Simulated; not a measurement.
# Ni2Se2Tl, r2SCAN with spin-orbit coupling: a self-consistent calculation at fixed positions

Program: an electronic-structure code (development build), plane waves with its own PAW datasets. The cell is a known structure type with other elements put in, then strained and with its atoms displaced. It was generated, and needn't be a real material.

## Input

Lengths are in Å, energies in eV and positions fractional. Keys for the starting density, mixing and convergence are left out.

```yaml
crystal:
  lattice:
    - [-0.06563, 3.870719, 0.015492]
    - [3.854224, -0.06563, 0.000544]
    - [1.893381, 1.876459, -6.448829]
  atoms:
    - { symbol: Ni, position: [0.762243, 0.258507, 0.519242], spin: 2, spin_axis: [0.27133, 0.26891, -0.92416] }
    - { symbol: Ni, position: [0.249656, 0.768028, 0.490556], spin: 2, spin_axis: [0.27133, 0.26891, -0.92416] }
    - { symbol: Se, position: [0.359451, 0.380185, 0.264348] }
    - { symbol: Se, position: [0.642579, 0.625325, 0.721834] }
    - { symbol: Tl, position: [0.029203, 0.985628, 0.004375] }
kpoints:
  mp_grid: { grid: [5, 5, 3], shift: [0.5, 0.0, 0.0] }
magnetization:
  noncollinear: true
  spin_orbit: true
scf:
  occupations: { method: fermi_dirac }
hamiltonian:
  pseudopotentials: { kind: paw_fr }
  xc: r2scan
basis:
  ecutwfc: 500
```

## Result

- Free energy: -34063.9726 eV per cell, -6812.7945 eV per atom (its zero depends on the PAW datasets)
- Energy extrapolated to zero smearing: -34063.8976 eV per cell
- Valence electrons: 81
- k-points at the start of the run: 75
- Spin: spinor wavefunctions
- Total spin moment of the cell: about (0.5, 0.5, -1.7) μB

Electrons near each atom are the smooth valence density's integral over a sphere (radii in Å: Ni 1.38, Se 1.40, Tl 1.40). The spheres may overlap, only waves up to 11 Å⁻¹ are summed, and the values aren't ionic charges. The spin moments are the program's own, under a smooth weight round each atom that overlaps its neighbours', so an atom can show some of a neighbour's spin and they needn't add up to the total.

| Atom | Electrons | Spin moment (x, y, z), μB |
|---|---|---|
| Ni 1 | 17.72 | 0.20, 0.19, -0.67 |
| Ni 2 | 17.67 | 0.21, 0.21, -0.72 |
| Se 3 | 15.14 | 0.03, 0.03, -0.11 |
| Se 4 | 15.25 | 0.03, 0.03, -0.12 |
| Tl 5 | 11.24 | 0.00, 0.00, -0.01 |

Long-wave Fourier components of the smooth valence density, as the integral over the cell of the density times exp(-iG·r), in electrons:

| h k l | d, Å | Re | Im |
|---|---|---|---|
| 0 0 1 | 6.457 | -26.2 | 0.56 |
| 1 0 0 | 3.714 | -6.01 | -1.47 |
| 1 0 1 | 3.698 | -12.4 | -2.09 |
| 0 1 0 | 3.692 | -8.37 | 0.97 |
| 0 1 1 | 3.691 | -4.42 | -0.05 |
| 0 0 2 | 3.228 | 13.2 | -4.03 |
| 1 0 -1 | 2.889 | 26.0 | -1.94 |
| 0 1 -1 | 2.871 | 19.9 | -0.07 |
| 0 1 2 | 2.870 | 21.0 | 2.10 |
| 1 0 2 | 2.866 | 29.3 | -0.74 |
| 1 -1 0 | 2.777 | 0.55 | -2.69 |
| 1 1 1 | 2.685 | 0.92 | 3.55 |
| 1 -1 -1 | 2.557 | 25.6 | 0.69 |
| 1 -1 1 | 2.546 | 29.8 | -1.31 |

This state isn't known to be the ground state.
